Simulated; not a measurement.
# S13Cr5, PBE: a self-consistent calculation at fixed positions

Program: an electronic-structure code (development build), plane waves with its own PAW datasets. The system is an isolated atom, molecule or cluster in a periodic box.

## Input

Lengths are in Å, energies in eV and positions fractional. Keys for the starting density, mixing and convergence are left out.

```yaml
crystal:
  lattice:
    - [13.501131, 0.0, 0.0]
    - [0.0, 13.910108, 0.0]
    - [0.0, 0.0, 13.0877]
  atoms:
    - { symbol: S, position: [0.459033257, 0.253359366, 0.520923954] }
    - { symbol: S, position: [0.560388489, 0.390790386, 0.730719976] }
    - { symbol: S, position: [0.701707802, 0.34134957, 0.500822486] }
    - { symbol: S, position: [0.261034155, 0.405638602, 0.524495599] }
    - { symbol: Cr, position: [0.413040452, 0.401246741, 0.628044112], spin: 3 }
    - { symbol: S, position: [0.537706893, 0.342056585, 0.30083937] }
    - { symbol: Cr, position: [0.38484383, 0.374115356, 0.404844831], spin: 3 }
    - { symbol: S, position: [0.495792771, 0.500648251, 0.490700632] }
    - { symbol: S, position: [0.366749876, 0.545904083, 0.713931872] }
    - { symbol: S, position: [0.593251092, 0.636064955, 0.695089808] }
    - { symbol: S, position: [0.738965845, 0.588249861, 0.466112133] }
    - { symbol: S, position: [0.29617163, 0.652303277, 0.48908131] }
    - { symbol: Cr, position: [0.446728595, 0.644715958, 0.595699709], spin: 3 }
    - { symbol: Cr, position: [0.645749328, 0.466511058, 0.389016347], spin: 3 }
    - { symbol: S, position: [0.571800925, 0.589046397, 0.269280024] }
    - { symbol: S, position: [0.329666802, 0.497134492, 0.294657348] }
    - { symbol: Cr, position: [0.423070894, 0.62322875, 0.369611955], spin: 3 }
    - { symbol: S, position: [0.527380939, 0.746640634, 0.454959363] }
kpoints:
  mp_grid: { grid: [1, 1, 1], shift: [0.0, 0.0, 0.0] }
magnetization:
  spin_polarized: true
scf:
  occupations: { method: gaussian, width: 0.0332 }
hamiltonian:
  pseudopotentials: { kind: paw }
  xc: pbe
basis:
  ecutwfc: 420
```

## Result

- Free energy: -28609.4172 eV per cell, -1589.4121 eV per atom (its zero depends on the PAW datasets)
- Energy extrapolated to zero smearing: -28609.4083 eV per cell
- Valence electrons: 148
- k-points at the start of the run: 1
- Spin: collinear
- Total spin moment of the cell: about 4.0 μB

Electrons near each atom are the smooth valence density's integral over a sphere (radii in Å: S 1.32, Cr 1.40). The spheres may overlap, only waves up to 11 Å⁻¹ are summed, and the values aren't ionic charges. The spin moments are the program's own, from other spheres that don't overlap.

| Atom | Electrons | Spin moment, μB |
|---|---|---|
| S 1 | 5.03 | -0.51 |
| S 2 | 4.92 | -0.78 |
| S 3 | 4.91 | -0.78 |
| S 4 | 5.13 | -0.38 |
| Cr 5 | 13.10 | 2.62 |
| S 6 | 5.03 | -0.59 |
| Cr 7 | 13.17 | 2.51 |
| S 8 | 5.26 | -0.29 |
| S 9 | 5.14 | -0.45 |
| S 10 | 4.93 | -0.74 |
| S 11 | 4.94 | -0.71 |
| S 12 | 5.12 | -0.39 |
| Cr 13 | 13.16 | 2.49 |
| Cr 14 | 13.12 | 2.52 |
| S 15 | 5.05 | -0.55 |
| S 16 | 5.14 | -0.43 |
| Cr 17 | 13.19 | 2.50 |
| S 18 | 5.03 | -0.50 |

Long-wave Fourier components of the smooth valence density, as its integral over the cell times exp(-iG·r), in electrons:

| h k l | d, Å | Re | Im |
|---|---|---|---|
| 0 1 0 | 13.910 | -102 | 0.01 |
| 1 0 0 | 13.501 | -104 | -16.8 |
| 0 0 1 | 13.088 | -99.3 | -10.6 |
| 1 1 0 | 9.688 | 68.8 | 9.24 |
| 1 -1 0 | 9.688 | 68.8 | 13.4 |
| 0 1 1 | 9.532 | 64.8 | 9.49 |
| 0 1 -1 | 9.532 | 65.8 | -8.36 |
| 1 0 1 | 9.397 | 71.3 | 17.7 |
| 1 0 -1 | 9.397 | 61.7 | 7.78 |
| 1 1 1 | 7.787 | -46.4 | -10.8 |
| 1 1 -1 | 7.787 | -36.6 | -0.40 |
| 1 -1 1 | 7.787 | -47.2 | -11.4 |
| 1 -1 -1 | 7.787 | -36.3 | -6.73 |
| 0 2 0 | 6.955 | 18.0 | 2.18 |

This state isn't known to be the ground state.
